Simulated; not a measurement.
# Sr2H2Br2, PBE: a self-consistent calculation at fixed positions

Program: an electronic-structure code (development build), plane waves with its own PAW datasets. The cell is strained, with displaced atoms. It was generated, and needn't be a real material.

## Input

Lengths are in Å, energies in eV and positions fractional. Keys for the starting density, mixing and convergence are left out.

```yaml
crystal:
  lattice:
    - [4.191863, -0.059594, 0.001095]
    - [-0.059594, 4.215007, 0.00757]
    - [0.001877, 0.012973, 7.151601]
  atoms:
    - { symbol: Sr, position: [0.99771, 0.452439, 0.137617] }
    - { symbol: Sr, position: [0.514706, 0.99751, 0.84594] }
    - { symbol: H, position: [0.919028, 0.116805, 0.0121] }
    - { symbol: H, position: [0.530394, 0.458993, 0.987772] }
    - { symbol: Br, position: [0.027056, 0.465778, 0.665073] }
    - { symbol: Br, position: [0.527216, 0.029518, 0.317509] }
kpoints:
  mp_grid: { grid: [4, 4, 3], shift: [0.5, 0.0, 0.0] }
magnetization:
  spin_polarized: false
scf:
  occupations: { method: fermi_dirac }
  lower_state_search: "off"
hamiltonian:
  pseudopotentials: { kind: paw }
  xc: pbe
basis:
  ecutwfc: 420
```

## Result

- Free energy: -12692.7352 eV per cell, -2115.4559 eV per atom (its zero depends on the PAW datasets)
- Energy extrapolated to zero smearing: -12692.7352 eV per cell
- Valence electrons: 36
- k-points at the start of the run: 24
- Spin: not polarised

Electrons near each atom are the smooth valence density's integral over a sphere (radii in Å: Sr 1.40, H 0.66, Br 1.40). The spheres may overlap, only waves up to 11 Å⁻¹ are summed, and the values aren't ionic charges.

| Atom | Electrons |
|---|---|
| Sr 1 | 8.27 |
| Sr 2 | 8.10 |
| H 3 | 0.79 |
| H 4 | 0.70 |
| Br 5 | 6.11 |
| Br 6 | 6.13 |

Long-wave Fourier components of the smooth valence density, as the integral over the cell of the density times exp(-iG·r), in electrons:

| h k l | d, Å | Re | Im |
|---|---|---|---|
| 0 0 1 | 7.152 | 6.63 | 0.20 |
| 0 1 0 | 4.214 | 0.07 | -4.51 |
| 1 0 0 | 4.191 | -0.06 | 1.35 |
| 0 1 1 | 3.636 | -1.43 | 0.68 |
| 0 1 -1 | 3.625 | 1.14 | -3.06 |
| 1 0 1 | 3.616 | 0.85 | -1.19 |
| 1 0 -1 | 3.615 | -0.81 | 3.33 |
| 0 0 2 | 3.576 | -5.41 | -0.76 |
| 1 -1 0 | 3.014 | -13.6 | 3.30 |
| 1 1 0 | 2.930 | -12.4 | -0.30 |
| 1 -1 -1 | 2.780 | -1.63 | 1.06 |
| 1 -1 1 | 2.776 | -2.12 | 0.99 |
| 0 1 2 | 2.731 | -2.79 | 11.4 |
| 0 1 -2 | 2.721 | 0.00 | -11.3 |

This state isn't known to be the ground state.
